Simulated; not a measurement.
# H, a composed functional: a self-consistent calculation at fixed positions

Program: an electronic-structure code (development build), plane waves with its own PAW datasets. The cell is a known structure type with other elements put in, at an estimated volume. It was generated, and needn't be a real material.

## Input

Lengths are in Å, energies in eV and positions fractional. Keys for the starting density, mixing and convergence are left out.

```yaml
crystal:
  lattice:
    - [0.0, 1.80361, 1.80361]
    - [1.80361, 0.0, 1.80361]
    - [1.80361, 1.80361, 0.0]
  atoms:
    - { symbol: H, position: [0.0, 0.0, 0.0] }
kpoints:
  mp_grid: { grid: [8, 8, 8], shift: [0.0, 0.0, 0.0] }
magnetization:
  spin_polarized: false
scf:
  occupations: { method: gaussian, width: 0.0749 }
  lower_state_search: "off"
hamiltonian:
  pseudopotentials: { kind: paw }
  xc: { exchange: b88, correlation: pbe }
basis:
  ecutwfc: 420
```

## Result

- Free energy: -13.6439 eV per cell, -13.6439 eV per atom (its zero depends on the PAW datasets)
- Energy extrapolated to zero smearing: -13.6436 eV per cell
- Valence electrons: 1
- k-points at the start of the run: 29
- Spin: not polarised

Electrons near each atom are the smooth valence density's integral over a sphere (radii in Å: H 0.66). The spheres may overlap, only waves up to 11 Å⁻¹ are summed, and the values aren't ionic charges.

| Atom | Electrons |
|---|---|
| H 1 | 0.38 |

Long-wave Fourier components of the smooth valence density, as its integral over the cell times exp(-iG·r), in electrons:

| h k l | d, Å | Re | Im |
|---|---|---|---|
| 0 0 1 | 2.083 | 0.29 | 0.00 |
| 0 1 0 | 2.083 | 0.29 | 0.00 |
| 1 0 0 | 2.083 | 0.29 | 0.00 |
| 1 1 1 | 2.083 | 0.29 | 0.00 |
| 0 1 1 | 1.804 | 0.22 | 0.00 |
| 1 0 1 | 1.804 | 0.22 | 0.00 |
| 1 1 0 | 1.804 | 0.22 | 0.00 |
| 0 1 -1 | 1.275 | 0.10 | 0.00 |
| 1 0 -1 | 1.275 | 0.10 | 0.00 |
| 1 1 2 | 1.275 | 0.10 | 0.00 |
| 1 2 1 | 1.275 | 0.10 | 0.00 |
| 1 -1 0 | 1.275 | 0.10 | 0.00 |
| 2 1 1 | 1.275 | 0.10 | 0.00 |
| 0 1 2 | 1.088 | 0.07 | 0.00 |

This state isn't known to be the ground state.
